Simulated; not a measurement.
# O4Ag4Rb4, PBE: a self-consistent calculation at fixed positions

Program: an electronic-structure code (development build), plane waves with its own PAW datasets. The cell is strained, with displaced atoms. It was generated, and needn't be a real material.

## Input

Lengths are in Å, energies in eV and positions fractional. Keys for the starting density, mixing and convergence are left out.

```yaml
crystal:
  lattice:
    - [-0.075432, -0.044977, 5.96019]
    - [5.170187, -5.157629, 2.953579]
    - [5.056878, 4.968888, -3.084933]
  atoms:
    - { symbol: O, position: [0.246659, 0.785718, 0.785082] }
    - { symbol: O, position: [0.972031, 0.772085, 0.226076] }
    - { symbol: O, position: [0.225943, 0.224951, 0.208536] }
    - { symbol: O, position: [0.538509, 0.222437, 0.78308] }
    - { symbol: Ag, position: [0.114677, 0.478363, 0.219436] }
    - { symbol: Ag, position: [0.389597, 0.216374, 0.495424] }
    - { symbol: Ag, position: [0.381134, 0.501555, 0.774376] }
    - { symbol: Ag, position: [0.093201, 0.809725, 0.494025] }
    - { symbol: Rb, position: [0.748578, 0.187, 0.171991] }
    - { symbol: Rb, position: [0.1004, 0.18868, 0.828775] }
    - { symbol: Rb, position: [0.717995, 0.834899, 0.800483] }
    - { symbol: Rb, position: [0.449259, 0.80264, 0.187594] }
kpoints:
  mp_grid: { grid: [4, 3, 3], shift: [0.0, 0.0, 0.0] }
magnetization:
  spin_polarized: false
scf:
  occupations: { method: fermi_dirac }
  lower_state_search: "off"
hamiltonian:
  pseudopotentials: { kind: paw }
  xc: pbe
basis:
  ecutwfc: 420
```

## Result

- Free energy: -45699.9415 eV per cell, -3808.3285 eV per atom (its zero depends on the PAW datasets)
- Energy extrapolated to zero smearing: -45699.9413 eV per cell
- Valence electrons: 136
- k-points at the start of the run: 19
- Spin: not polarised

Electrons near each atom are the smooth valence density's integral over a sphere (radii in Å: O 0.95, Ag 1.40, Rb 1.40). The spheres may overlap, only waves up to 11 Å⁻¹ are summed, and the values aren't ionic charges.

| Atom | Electrons |
|---|---|
| O 1 | 5.57 |
| O 2 | 5.61 |
| O 3 | 5.68 |
| O 4 | 5.60 |
| Ag 5 | 18.41 |
| Ag 6 | 18.28 |
| Ag 7 | 18.18 |
| Ag 8 | 18.36 |
| Rb 9 | 7.48 |
| Rb 10 | 7.48 |
| Rb 11 | 7.47 |
| Rb 12 | 7.47 |

Long-wave Fourier components of the smooth valence density, as the integral over the cell of the density times exp(-iG·r), in electrons:

| h k l | d, Å | Re | Im |
|---|---|---|---|
| 0 1 0 | 7.313 | -8.58 | -3.37 |
| 0 0 1 | 7.044 | -11.6 | -0.83 |
| 1 0 -1 | 5.206 | -1.64 | 42.4 |
| 1 1 -1 | 5.165 | 0.74 | -42.2 |
| 0 1 1 | 5.110 | -11.6 | -0.65 |
| 1 0 0 | 5.093 | 0.10 | -43.0 |
| 1 1 0 | 5.090 | -2.45 | 39.5 |
| 0 1 -1 | 5.038 | -8.37 | -2.85 |
| 1 -1 -1 | 3.684 | -4.76 | 12.2 |
| 0 2 0 | 3.656 | -28.3 | 8.16 |
| 1 2 -1 | 3.640 | -5.09 | -5.49 |
| 1 0 -2 | 3.638 | -0.67 | 8.04 |
| 1 -1 0 | 3.630 | 4.65 | -4.35 |
| 1 2 0 | 3.627 | 4.49 | 11.6 |

This state isn't known to be the ground state.
